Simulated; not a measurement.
# CaMgC2O6, BLYP: a self-consistent calculation at fixed positions

Program: an electronic-structure code (development build), plane waves with its own PAW datasets. The cell is strained, with displaced atoms. It was generated, and needn't be a real material.

## Input

Lengths are in Å, energies in eV and positions fractional. Keys for the starting density, mixing and convergence are left out.

```yaml
crystal:
  lattice:
    - [2.43238, 4.192785, -0.000731]
    - [-2.420652, 4.186014, 0.00274]
    - [-0.007764, -2.791645, 5.272091]
  atoms:
    - { symbol: Ca, position: [0.999564, 0.992084, 0.996714] }
    - { symbol: Mg, position: [0.499243, 0.501329, 0.501958] }
    - { symbol: C, position: [0.245586, 0.241324, 0.725133] }
    - { symbol: C, position: [0.75205, 0.756236, 0.269752] }
    - { symbol: O, position: [0.484159, 0.961038, 0.724155] }
    - { symbol: O, position: [0.280801, 0.491999, 0.734928] }
    - { symbol: O, position: [0.956673, 0.280511, 0.73393] }
    - { symbol: O, position: [0.502717, 0.043118, 0.264832] }
    - { symbol: O, position: [0.716609, 0.50873, 0.27032] }
    - { symbol: O, position: [0.042371, 0.71944, 0.269044] }
kpoints:
  mp_grid: { grid: [5, 5, 4], shift: [0.5, 0.0, 0.0] }
magnetization:
  spin_polarized: false
scf:
  occupations: { method: fermi_dirac }
hamiltonian:
  pseudopotentials: { kind: paw }
  xc: blyp
basis:
  ecutwfc: 420
```

## Result

- Free energy: -7676.2855 eV per cell, -767.6286 eV per atom (its zero depends on the PAW datasets)
- Energy extrapolated to zero smearing: -7676.2855 eV per cell
- Valence electrons: 64
- k-points at the start of the run: 51
- Spin: not polarised

Electrons near each atom are the smooth valence density's integral over a sphere (radii in Å: Ca 1.40, Mg 1.40, C 1.06, O 0.95). The spheres may overlap, only waves up to 11 Å⁻¹ are summed, and the values aren't ionic charges.

| Atom | Electrons |
|---|---|
| Ca 1 | 8.50 |
| Mg 2 | 9.59 |
| C 3 | 5.85 |
| C 4 | 5.66 |
| O 5 | 6.03 |
| O 6 | 6.01 |
| O 7 | 5.93 |
| O 8 | 5.96 |
| O 9 | 5.98 |
| O 10 | 5.94 |

Long-wave Fourier components of the smooth valence density, as the integral over the cell of the density times exp(-iG·r), in electrons:

| h k l | d, Å | Re | Im |
|---|---|---|---|
| 0 0 1 | 5.273 | -5.44 | 0.23 |
| 1 0 0 | 4.062 | -3.30 | -0.44 |
| 0 1 0 | 4.056 | -3.09 | 0.30 |
| 1 1 -1 | 4.049 | -2.96 | 0.25 |
| 1 0 -1 | 3.714 | 2.23 | -0.17 |
| 0 1 -1 | 3.703 | 1.75 | 0.12 |
| 1 1 0 | 3.703 | 2.18 | -0.02 |
| 0 1 1 | 2.880 | 22.9 | 0.14 |
| 1 0 1 | 2.879 | 23.2 | 0.23 |
| 1 1 -2 | 2.875 | 22.8 | -0.31 |
| 0 0 2 | 2.636 | -15.6 | -0.21 |
| 1 0 -2 | 2.529 | 2.20 | -0.66 |
| 1 1 1 | 2.525 | 2.13 | 0.72 |
| 0 1 -2 | 2.524 | 2.06 | 0.88 |

This state isn't known to be the ground state.
